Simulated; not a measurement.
# Cd2Ti2H6, PBE: a self-consistent calculation at fixed positions

Program: an electronic-structure code (development build), plane waves with its own PAW datasets. The cell is a known structure type with other elements put in, at an estimated volume. It was generated, and needn't be a real material.

## Input

Lengths are in Å, energies in eV and positions fractional. Keys for the starting density, mixing and convergence are left out.

```yaml
crystal:
  lattice:
    - [2.314989, -1.70676, -4.253229]
    - [0.0, 2.876142, -4.253229]
    - [3.37881, 1.70676, 4.253229]
  atoms:
    - { symbol: Cd, position: [0.342, 0.342, 0.026] }
    - { symbol: Cd, position: [0.658, 0.658, 0.974] }
    - { symbol: Ti, position: [0.156, 0.156, 0.468] }
    - { symbol: Ti, position: [0.844, 0.844, 0.532] }
    - { symbol: H, position: [0.54, 0.97, 0.77] }
    - { symbol: H, position: [0.26, 0.54, 0.77] }
    - { symbol: H, position: [0.97, 0.26, 0.77] }
    - { symbol: H, position: [0.46, 0.03, 0.23] }
    - { symbol: H, position: [0.74, 0.46, 0.23] }
    - { symbol: H, position: [0.03, 0.74, 0.23] }
kpoints:
  mp_grid: { grid: [4, 4, 4], shift: [0.0, 0.0, 0.5] }
magnetization:
  spin_polarized: false
scf:
  occupations: { method: fermi_dirac }
  lower_state_search: "off"
hamiltonian:
  pseudopotentials: { kind: paw }
  xc: pbe
basis:
  ecutwfc: 420
```

## Result

- Free energy: -21600.1985 eV per cell, -2160.0199 eV per atom (its zero depends on the PAW datasets)
- Energy extrapolated to zero smearing: -21600.1126 eV per cell
- Valence electrons: 70
- k-points at the start of the run: 12
- Spin: not polarised

Electrons near each atom are the smooth valence density's integral over a sphere (radii in Å: Cd 1.40, Ti 1.40, H 0.66). The spheres may overlap, only waves up to 11 Å⁻¹ are summed, and the values aren't ionic charges.

| Atom | Electrons |
|---|---|
| Cd 1 | 18.93 |
| Cd 2 | 18.93 |
| Ti 3 | 10.78 |
| Ti 4 | 10.78 |
| H 5 | 0.66 |
| H 6 | 0.66 |
| H 7 | 0.66 |
| H 8 | 0.66 |
| H 9 | 0.66 |
| H 10 | 0.66 |

Long-wave Fourier components of the smooth valence density, as its integral over the cell times exp(-iG·r), in electrons:

| h k l | d, Å | Re | Im |
|---|---|---|---|
| 0 0 1 | 4.861 | 14.8 | 0.00 |
| 1 0 0 | 4.253 | -7.61 | 0.00 |
| 0 1 0 | 4.253 | -7.61 | 0.00 |
| 1 1 -1 | 4.253 | -7.61 | 0.00 |
| 0 1 -1 | 3.796 | -19.8 | 0.00 |
| 1 0 -1 | 3.796 | -19.8 | 0.00 |
| 1 1 0 | 3.796 | -19.8 | 0.00 |
| 1 0 1 | 2.819 | -26.4 | 0.00 |
| 1 1 -2 | 2.819 | -26.4 | 0.00 |
| 0 1 1 | 2.819 | -26.4 | 0.00 |
| 1 -1 0 | 2.567 | 34.9 | 0.00 |
| 2 1 -1 | 2.567 | 34.9 | 0.00 |
| 1 2 -1 | 2.567 | 34.9 | 0.00 |
| 0 1 -2 | 2.439 | -3.49 | 0.00 |

This state isn't known to be the ground state.
